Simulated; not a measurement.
# NbS2Li, a composed functional: a self-consistent calculation at fixed positions

Program: an electronic-structure code (development build), plane waves with its own PAW datasets. The cell is a known structure type with other elements put in, then strained and with its atoms displaced. It was generated, and needn't be a real material.

## Input

Lengths are in Å, energies in eV and positions fractional. Keys for the starting density, mixing and convergence are left out.

```yaml
crystal:
  lattice:
    - [3.490294, -0.127846, 0.071481]
    - [-1.855865, 2.909538, -0.038719]
    - [0.119534, -0.005751, 5.723244]
  atoms:
    - { symbol: Nb, position: [0.990908, 0.035914, 0.010719] }
    - { symbol: S, position: [0.260944, 0.64872, 0.264382] }
    - { symbol: S, position: [0.686371, 0.41041, 0.727762] }
    - { symbol: Li, position: [0.999082, 0.004917, 0.527025] }
kpoints:
  mp_grid: { grid: [6, 6, 3], shift: [0.5, 0.5, 0.0] }
magnetization:
  spin_polarized: false
scf:
  occupations: { method: fermi_dirac }
  lower_state_search: "off"
hamiltonian:
  pseudopotentials: { kind: paw }
  xc: { exchange: r2scan, correlation: pbe }
basis:
  ecutwfc: 500
```

## Result

- Free energy: -6584.5565 eV per cell, -1646.1391 eV per atom (its zero depends on the PAW datasets)
- Energy extrapolated to zero smearing: -6584.5302 eV per cell
- Valence electrons: 28
- k-points at the start of the run: 54
- Spin: not polarised

Electrons near each atom are the smooth valence density's integral over a sphere (radii in Å: Nb 1.40, S 1.32, Li 1.40). The spheres may overlap, only waves up to 11 Å⁻¹ are summed, and the values aren't ionic charges.

| Atom | Electrons |
|---|---|
| Nb 1 | 11.55 |
| S 2 | 5.73 |
| S 3 | 5.68 |
| Li 4 | 3.65 |

Long-wave Fourier components of the smooth valence density, as the integral over the cell of the density times exp(-iG·r), in electrons:

| h k l | d, Å | Re | Im |
|---|---|---|---|
| 0 0 1 | 5.720 | 6.95 | -0.30 |
| 1 -1 0 | 3.072 | 6.06 | 1.05 |
| 1 0 0 | 2.873 | 7.16 | 0.19 |
| 0 0 2 | 2.860 | 3.20 | -1.76 |
| 0 1 0 | 2.840 | 4.53 | -0.82 |
| 1 -1 1 | 2.749 | 8.12 | 3.12 |
| 1 -1 -1 | 2.667 | 0.51 | 0.55 |
| 1 0 1 | 2.603 | 0.26 | -0.50 |
| 0 1 1 | 2.544 | 6.36 | -1.72 |
| 0 1 -1 | 2.543 | 1.57 | -0.65 |
| 1 0 -1 | 2.533 | 7.42 | 0.90 |
| 1 -1 2 | 2.132 | 6.19 | 0.39 |
| 1 0 2 | 2.062 | 6.08 | -0.64 |
| 1 -1 -2 | 2.057 | 6.05 | 2.46 |

This state isn't known to be the ground state.
